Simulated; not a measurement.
# S14C, PBE: a self-consistent calculation at fixed positions

Program: an electronic-structure code (development build), plane waves with its own PAW datasets. The cell is a slab in vacuum. It was generated, and needn't be a real material.

## Input

Lengths are in Å, energies in eV and positions fractional. Keys for the starting density, mixing and convergence are left out.

```yaml
crystal:
  lattice:
    - [7.268293, 0.0, 0.0]
    - [-0.180161, 10.752556, 0.0]
    - [0.0, 0.0, 14.858617]
  atoms:
    - { symbol: S, position: [0.641031, 0.04337, 0.231872] }
    - { symbol: S, position: [0.29933, 0.035177, 0.031382] }
    - { symbol: S, position: [0.952075, 0.488422, 0.126552] }
    - { symbol: S, position: [0.296196, 0.339861, 0.019488] }
    - { symbol: S, position: [0.637258, 0.3257, 0.230131] }
    - { symbol: S, position: [0.958442, 0.87837, 0.121068] }
    - { symbol: S, position: [0.782085, 0.180505, 0.279048] }
    - { symbol: S, position: [0.203655, 0.999584, 0.150461] }
    - { symbol: S, position: [0.190208, 0.382325, 0.148049] }
    - { symbol: S, position: [0.074171, 0.682059, 0.310776] }
    - { symbol: S, position: [0.737652, 0.000359, 0.104951] }
    - { symbol: S, position: [0.746068, 0.382904, 0.105876] }
    - { symbol: C, position: [0.480428, 0.679939, 0.126345] }
    - { symbol: S, position: [0.364304, 0.688436, 0.036379] }
    - { symbol: S, position: [0.59172, 0.676509, 0.208968] }
kpoints:
  mp_grid: { grid: [3, 2, 1], shift: [0.0, 0.5, 0.0] }
magnetization:
  spin_polarized: false
scf:
  occupations: { method: fermi_dirac }
  lower_state_search: "off"
hamiltonian:
  pseudopotentials: { kind: paw }
  xc: pbe
basis:
  ecutwfc: 420
```

## Result

- Free energy: -12872.8497 eV per cell, -858.1900 eV per atom (its zero depends on the PAW datasets)
- Energy extrapolated to zero smearing: -12872.6334 eV per cell
- Valence electrons: 88
- k-points at the start of the run: 3
- Spin: not polarised

Electrons near each atom are the smooth valence density's integral over a sphere (radii in Å: S 1.32, C 1.06). The spheres may overlap, only waves up to 11 Å⁻¹ are summed, and the values aren't ionic charges.

| Atom | Electrons |
|---|---|
| S 1 | 5.70 |
| S 2 | 5.31 |
| S 3 | 5.67 |
| S 4 | 5.09 |
| S 5 | 5.52 |
| S 6 | 5.28 |
| S 7 | 5.72 |
| S 8 | 5.44 |
| S 9 | 5.34 |
| S 10 | 4.79 |
| S 11 | 5.43 |
| S 12 | 5.69 |
| C 13 | 4.43 |
| S 14 | 5.64 |
| S 15 | 5.87 |

Long-wave Fourier components of the smooth valence density, as its integral over the cell times exp(-iG·r), in electrons:

| h k l | d, Å | Re | Im |
|---|---|---|---|
| 0 0 1 | 14.859 | 43.6 | -58.6 |
| 0 1 0 | 10.753 | 0.37 | -2.68 |
| 0 1 1 | 8.711 | -1.49 | -2.07 |
| 0 1 -1 | 8.711 | 2.02 | -1.20 |
| 0 0 2 | 7.429 | -9.07 | -38.9 |
| 1 0 0 | 7.267 | -2.49 | 2.58 |
| 1 0 1 | 6.528 | 6.69 | -7.61 |
| 1 0 -1 | 6.528 | -14.6 | -7.52 |
| 0 1 2 | 6.112 | -1.00 | 1.70 |
| 0 1 -2 | 6.112 | -0.18 | 1.93 |
| 1 -1 0 | 6.068 | -7.06 | 2.32 |
| 1 1 0 | 5.975 | 5.91 | 2.97 |
| 1 -1 1 | 5.618 | 5.40 | 10.8 |
| 1 -1 -1 | 5.618 | 2.78 | -5.55 |

This state isn't known to be the ground state.
